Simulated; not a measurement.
# TeTb, a composed functional: a self-consistent calculation at fixed positions

Program: an electronic-structure code (development build), plane waves with its own PAW datasets. The cell is a known structure type with other elements put in, at an estimated volume. It was generated, and needn't be a real material.

## Input

Lengths are in Å, energies in eV and positions fractional. Keys for the starting density, mixing and convergence are left out.

```yaml
crystal:
  lattice:
    - [0.0, 3.115936, 3.115936]
    - [3.115936, 0.0, 3.115936]
    - [3.115936, 3.115936, 0.0]
  atoms:
    - { symbol: Te, position: [0.5, 0.5, 0.5] }
    - { symbol: Tb, position: [0.0, 0.0, 0.0] }
kpoints:
  mp_grid: { grid: [5, 5, 5], shift: [0.0, 0.0, 0.0] }
magnetization:
  spin_polarized: false
scf:
  occupations: { method: fermi_dirac }
  lower_state_search: "off"
hamiltonian:
  pseudopotentials: { kind: paw }
  xc: { exchange: { b88: 0.54, slater: 0.46 }, correlation: pbe }
basis:
  ecutwfc: 420
```

## Result

- Free energy: -16721.1701 eV per cell, -8360.5850 eV per atom (its zero depends on the PAW datasets)
- Energy extrapolated to zero smearing: -16720.7460 eV per cell
- Valence electrons: 35
- k-points at the start of the run: 10
- Spin: not polarised

Electrons near each atom are the smooth valence density's integral over a sphere (radii in Å: Te 1.40, Tb 1.40). The spheres may overlap, only waves up to 11 Å⁻¹ are summed, and the values aren't ionic charges.

| Atom | Electrons |
|---|---|
| Te 1 | 14.26 |
| Tb 2 | 16.87 |

Long-wave Fourier components of the smooth valence density, as its integral over the cell times exp(-iG·r), in electrons:

| h k l | d, Å | Re | Im |
|---|---|---|---|
| 0 0 1 | 3.598 | 2.31 | 0.00 |
| 0 1 0 | 3.598 | 2.31 | 0.00 |
| 1 0 0 | 3.598 | 2.31 | 0.00 |
| 1 1 1 | 3.598 | 2.31 | 0.00 |
| 0 1 1 | 3.116 | 21.7 | 0.00 |
| 1 0 1 | 3.116 | 21.7 | 0.00 |
| 1 1 0 | 3.116 | 21.7 | 0.00 |
| 0 1 -1 | 2.203 | 15.5 | 0.00 |
| 1 0 -1 | 2.203 | 15.5 | 0.00 |
| 1 1 2 | 2.203 | 15.5 | 0.00 |
| 1 -1 0 | 2.203 | 15.5 | 0.00 |
| 1 2 1 | 2.203 | 15.5 | 0.00 |
| 2 1 1 | 2.203 | 15.5 | 0.00 |
| 1 1 -1 | 1.879 | 1.70 | 0.00 |

This state isn't known to be the ground state.
